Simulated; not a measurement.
# Rh4Lu2Ni9Mn3, r2SCAN: a self-consistent calculation at fixed positions

Program: an electronic-structure code (development build), plane waves with its own PAW datasets. The cell is a stack of two films. It was generated, and needn't be a real material.

## Input

Lengths are in Å, energies in eV and positions fractional. Keys for the starting density, mixing and convergence are left out.

```yaml
crystal:
  lattice:
    - [3.810944, 0.013557, -0.001163]
    - [0.013557, 3.868394, -0.017821]
    - [-0.005518, -0.084521, 18.057969]
  atoms:
    - { symbol: Rh, position: [0.885171, 0.103269, 0.195102], spin: 1.0 }
    - { symbol: Rh, position: [0.386728, 0.607193, 0.459295], spin: 1.0 }
    - { symbol: Rh, position: [0.404371, 0.61099, 0.193125], spin: 1.0 }
    - { symbol: Rh, position: [0.887057, 0.085403, 0.452498], spin: 1.0 }
    - { symbol: Lu, position: [0.887652, 0.604875, 0.065634] }
    - { symbol: Lu, position: [0.389873, 0.09703, 0.324857] }
    - { symbol: Ni, position: [0.142478, 0.562989, 0.655232], spin: 2.0 }
    - { symbol: Ni, position: [0.642991, 0.060085, 0.80141], spin: 2.0 }
    - { symbol: Ni, position: [0.162218, 0.562511, 0.948775], spin: 2.0 }
    - { symbol: Mn, position: [0.650713, 0.069714, 0.656437], spin: 4.5 }
    - { symbol: Mn, position: [0.158899, 0.554317, 0.802334], spin: 4.5 }
    - { symbol: Mn, position: [0.654873, 0.059505, 0.947046], spin: 4.5 }
    - { symbol: Ni, position: [0.638782, 0.556105, 0.582255], spin: 2.0 }
    - { symbol: Ni, position: [0.157882, 0.069601, 0.72972], spin: 2.0 }
    - { symbol: Ni, position: [0.655478, 0.551678, 0.871735], spin: 2.0 }
    - { symbol: Ni, position: [0.152606, 0.070344, 0.581134], spin: 2.0 }
    - { symbol: Ni, position: [0.650072, 0.569529, 0.728756], spin: 2.0 }
    - { symbol: Ni, position: [0.161622, 0.068075, 0.873781], spin: 2.0 }
kpoints:
  mp_grid: { grid: [5, 5, 1], shift: [0.0, 0.0, 0.0] }
magnetization:
  spin_polarized: true
scf:
  occupations: { method: fermi_dirac }
hamiltonian:
  pseudopotentials: { kind: paw }
  xc: r2scan
basis:
  ecutwfc: 500
```

## Result

- Free energy: -119465.4297 eV per cell, -6636.9683 eV per atom (its zero depends on the PAW datasets)
- Energy extrapolated to zero smearing: -119465.1201 eV per cell
- Valence electrons: 325
- k-points at the start of the run: 13
- Spin: collinear

Electrons near each atom are the smooth valence density's integral over a sphere (radii in Å: Rh 1.40, Lu 1.40, Ni 1.38, Mn 1.40). The spheres may overlap, only waves up to 11 Å⁻¹ are summed, and the values aren't ionic charges. The spin moments are the program's own, from other spheres that don't overlap.

| Atom | Electrons | Spin moment, μB |
|---|---|---|
| Rh 1 | 16.15 | 0.56 |
| Rh 2 | 16.13 | 0.80 |
| Rh 3 | 16.15 | 0.54 |
| Rh 4 | 16.13 | 0.80 |
| Lu 5 | 22.90 | -0.02 |
| Lu 6 | 22.74 | -0.06 |
| Ni 7 | 18.26 | 0.75 |
| Ni 8 | 18.46 | 0.53 |
| Ni 9 | 18.05 | 0.25 |
| Mn 10 | 15.09 | 3.23 |
| Mn 11 | 15.24 | 3.19 |
| Mn 12 | 14.59 | 3.56 |
| Ni 13 | 17.91 | 0.86 |
| Ni 14 | 18.47 | 0.73 |
| Ni 15 | 18.43 | 0.77 |
| Ni 16 | 17.86 | 0.87 |
| Ni 17 | 18.47 | 0.73 |
| Ni 18 | 18.43 | 0.75 |

Long-wave Fourier components of the smooth valence density, as its integral over the cell times exp(-iG·r), in electrons:

| h k l | d, Å | Re | Im |
|---|---|---|---|
| 0 0 1 | 18.057 | 3.01 | 74.5 |
| 0 0 2 | 9.029 | -23.7 | 3.04 |
| 0 0 3 | 6.019 | -8.68 | 14.6 |
| 0 0 4 | 4.514 | -15.3 | 17.4 |
| 0 1 0 | 3.868 | -2.47 | 0.67 |
| 1 0 0 | 3.811 | -2.36 | -3.54 |
| 0 1 -1 | 3.790 | -19.4 | 25.7 |
| 0 1 1 | 3.775 | -24.4 | 4.50 |
| 1 0 -1 | 3.729 | 22.0 | 10.8 |
| 1 0 1 | 3.728 | 16.6 | 22.2 |
| 0 0 5 | 3.611 | 4.93 | -6.73 |
| 0 1 -2 | 3.568 | -41.6 | -10.8 |
| 0 1 2 | 3.544 | -4.16 | 44.5 |
| 1 0 -2 | 3.512 | 4.44 | 33.1 |

This state isn't known to be the ground state.
